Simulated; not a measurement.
# TeYb, PBE: a self-consistent calculation at fixed positions

Program: an electronic-structure code (development build), plane waves with its own PAW datasets. The cell is strained, with displaced atoms. It was generated, and needn't be a real material.

## Input

Lengths are in Å, energies in eV and positions fractional. Keys for the starting density, mixing and convergence are left out.

```yaml
crystal:
  lattice:
    - [0.032793, 3.173707, 3.176882]
    - [3.188141, 0.007683, 3.201992]
    - [3.129654, 3.14033, 0.06617]
  atoms:
    - { symbol: Te, position: [0.000188, 0.999982, 0.013186] }
    - { symbol: Yb, position: [0.508913, 0.485294, 0.496787] }
kpoints:
  mp_grid: { grid: [5, 5, 5], shift: [0.0, 0.5, 0.5] }
magnetization:
  spin_polarized: true
scf:
  occupations: { method: fermi_dirac, width: 0.028 }
hamiltonian:
  pseudopotentials: { kind: paw }
  xc: pbe
basis:
  ecutwfc: 420
```

## Result

- Free energy: -20778.0135 eV per cell, -10389.0067 eV per atom (its zero depends on the PAW datasets)
- Energy extrapolated to zero smearing: -20778.0124 eV per cell
- Valence electrons: 40
- k-points at the start of the run: 63
- Spin: collinear, with every site's spin moment under 0.01 μB

Electrons near each atom are the smooth valence density's integral over a sphere (radii in Å: Te 1.40, Yb 1.40). The spheres may overlap, only waves up to 11 Å⁻¹ are summed, and the values aren't ionic charges.

| Atom | Electrons |
|---|---|
| Te 1 | 14.26 |
| Yb 2 | 22.03 |

Long-wave Fourier components of the smooth valence density, as the integral over the cell of the density times exp(-iG·r), in electrons:

| h k l | d, Å | Re | Im |
|---|---|---|---|
| 1 1 1 | 3.679 | -7.22 | -1.97 |
| 0 1 0 | 3.667 | -7.13 | -1.69 |
| 1 0 0 | 3.628 | -7.18 | 1.01 |
| 0 0 1 | 3.577 | -7.24 | -1.27 |
| 1 1 0 | 3.155 | 26.8 | 0.61 |
| 1 0 1 | 3.153 | 26.7 | -1.43 |
| 0 1 1 | 3.141 | 26.6 | 1.09 |
| 1 2 1 | 2.259 | 20.3 | 1.42 |
| 2 1 1 | 2.245 | 20.3 | -0.58 |
| 1 -1 0 | 2.235 | 20.1 | -1.98 |
| 1 1 2 | 2.216 | 19.9 | -0.11 |
| 0 1 -1 | 2.216 | 20.0 | 1.52 |
| 1 0 -1 | 2.195 | 19.8 | -0.45 |
| 2 2 1 | 1.923 | -5.86 | -1.55 |

This state isn't known to be the ground state.
